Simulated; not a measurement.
# Ag3BO3Zn, r2SCAN: a self-consistent calculation at fixed positions

Program: an electronic-structure code (development build), plane waves with its own PAW datasets. The cell is a crystal's, with a point defect. It was generated, and needn't be a real material.

## Input

Lengths are in Å, energies in eV and positions fractional. Keys for the starting density, mixing and convergence are left out.

```yaml
crystal:
  lattice:
    - [5.373282, 2.957553, 1.333553]
    - [-5.356291, 3.004266, 1.140994]
    - [0.04895, -5.941699, 1.186392]
  atoms:
    - { symbol: Ag, position: [0.502115, 0.499153, 0.000169] }
    - { symbol: Ag, position: [0.999196, 0.504748, 0.496529] }
    - { symbol: Ag, position: [0.503244, 0.008559, 0.501935] }
    - { symbol: B, position: [0.008509, 0.004082, 0.997285] }
    - { symbol: O, position: [0.868937, 0.142035, 0.003486] }
    - { symbol: O, position: [0.001208, 0.86773, 0.133973] }
    - { symbol: O, position: [0.128015, 0.991791, 0.855434] }
    - { symbol: Zn, position: [0.560251, 0.462836, 0.584305] }
kpoints:
  mp_grid: { grid: [5, 5, 5], shift: [0.5, 0.5, 0.5] }
magnetization:
  spin_polarized: false
scf:
  occupations: { method: fermi_dirac }
  lower_state_search: "off"
hamiltonian:
  pseudopotentials: { kind: paw }
  xc: r2scan
total_charge: -2
basis:
  ecutwfc: 500
```

## Result

- Free energy: -27972.7692 eV per cell, -3496.5961 eV per atom (its zero depends on the PAW datasets)
- Energy extrapolated to zero smearing: -27972.7185 eV per cell
- Valence electrons: 92
- k-points at the start of the run: 63
- Spin: not polarised

Electrons near each atom are the smooth valence density's integral over a sphere (radii in Å: Ag 1.40, B 1.15, O 0.95, Zn 1.40). The spheres may overlap, only waves up to 11 Å⁻¹ are summed, and the values aren't ionic charges.

| Atom | Electrons |
|---|---|
| Ag 1 | 18.13 |
| Ag 2 | 18.10 |
| Ag 3 | 18.17 |
| B 4 | 5.37 |
| O 5 | 5.78 |
| O 6 | 5.95 |
| O 7 | 5.91 |
| Zn 8 | 12.30 |

Long-wave Fourier components of the smooth valence density, as its integral over the cell times exp(-iG·r), in electrons:

| h k l | d, Å | Re | Im |
|---|---|---|---|
| 1 -1 0 | 5.362 | 0.72 | -10.2 |
| 0 1 -1 | 5.222 | -0.15 | 4.06 |
| 1 0 -1 | 5.181 | 2.60 | 4.37 |
| 1 0 0 | 3.441 | -9.26 | 3.88 |
| 0 1 0 | 3.373 | -9.88 | -2.57 |
| 0 0 1 | 3.372 | -9.00 | 4.55 |
| 1 -2 1 | 3.076 | -12.8 | -8.35 |
| 2 -1 -1 | 3.052 | -6.98 | -3.55 |
| 1 1 -2 | 2.974 | -8.95 | 7.98 |
| 1 -1 1 | 2.903 | 38.2 | 8.54 |
| 1 1 -1 | 2.845 | 33.5 | -4.85 |
| 1 -1 -1 | 2.808 | 31.9 | 1.16 |
| 2 -2 0 | 2.681 | 33.4 | -15.7 |
| 0 2 -2 | 2.611 | 30.0 | -3.21 |

This state isn't known to be the ground state.
